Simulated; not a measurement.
# Pr4Au2P4O2, PBE: a self-consistent calculation at fixed positions

Program: an electronic-structure code (development build), plane waves with its own PAW datasets. The cell is strained, with displaced atoms. It was generated, and needn't be a real material.

## Input

Lengths are in Å, energies in eV and positions fractional. Keys for the starting density, mixing and convergence are left out.

```yaml
crystal:
  lattice:
    - [-0.016798, 4.30216, 0.005212]
    - [7.73869, -2.180951, 0.034716]
    - [-1.093486, 2.145873, -7.566374]
  atoms:
    - { symbol: Pr, position: [0.126897, 0.953205, 0.68678] }
    - { symbol: Pr, position: [0.883954, 0.043728, 0.300898] }
    - { symbol: Pr, position: [0.182341, 0.62033, 0.270779] }
    - { symbol: Pr, position: [0.825996, 0.385976, 0.735142] }
    - { symbol: Au, position: [0.409475, 0.700473, 0.87055] }
    - { symbol: Au, position: [0.602125, 0.307959, 0.126003] }
    - { symbol: P, position: [0.145804, 0.27566, 0.97003] }
    - { symbol: P, position: [0.845095, 0.728223, 0.031508] }
    - { symbol: P, position: [0.52948, 0.64013, 0.542195] }
    - { symbol: P, position: [0.457059, 0.355823, 0.448824] }
    - { symbol: O, position: [0.254385, 0.923072, 0.374621] }
    - { symbol: O, position: [0.717456, 0.07257, 0.633531] }
kpoints:
  mp_grid: { grid: [5, 3, 3], shift: [0.0, 0.5, 0.0] }
magnetization:
  spin_polarized: false
scf:
  occupations: { method: fermi_dirac }
  lower_state_search: "off"
hamiltonian:
  pseudopotentials: { kind: paw }
  xc: pbe
basis:
  ecutwfc: 420
```

## Result

- Free energy: -58207.4622 eV per cell, -4850.6218 eV per atom (its zero depends on the PAW datasets)
- Energy extrapolated to zero smearing: -58206.5459 eV per cell
- Valence electrons: 122
- k-points at the start of the run: 23
- Spin: not polarised

Electrons near each atom are the smooth valence density's integral over a sphere (radii in Å: Pr 1.40, Au 1.40, P 1.39, O 0.95). The spheres may overlap, only waves up to 11 Å⁻¹ are summed, and the values aren't ionic charges.

| Atom | Electrons |
|---|---|
| Pr 1 | 10.38 |
| Pr 2 | 10.36 |
| Pr 3 | 10.42 |
| Pr 4 | 10.39 |
| Au 5 | 17.98 |
| Au 6 | 18.02 |
| P 7 | 4.62 |
| P 8 | 4.61 |
| P 9 | 4.67 |
| P 10 | 4.67 |
| O 11 | 5.65 |
| O 12 | 5.62 |

Long-wave Fourier components of the smooth valence density, as its integral over the cell times exp(-iG·r), in electrons:

| h k l | d, Å | Re | Im |
|---|---|---|---|
| 0 1 0 | 7.647 | -3.13 | 0.93 |
| 0 0 1 | 7.564 | 6.41 | -0.05 |
| 0 1 -1 | 5.821 | -5.26 | -1.01 |
| 0 1 1 | 5.022 | -26.0 | -0.46 |
| 1 -1 1 | 4.041 | -12.2 | -0.58 |
| 1 0 0 | 4.030 | -8.80 | 0.06 |
| 1 -1 0 | 3.965 | -11.3 | -0.27 |
| 1 0 1 | 3.945 | -10.6 | 0.82 |
| 0 2 0 | 3.823 | -8.13 | 1.58 |
| 0 0 2 | 3.782 | -17.4 | -0.11 |
| 0 2 -1 | 3.634 | -24.5 | 0.92 |
| 0 1 -2 | 3.607 | 21.8 | 0.33 |
| 1 -2 1 | 3.289 | 31.8 | 0.27 |
| 1 1 0 | 3.266 | 36.2 | -1.32 |

This state isn't known to be the ground state.
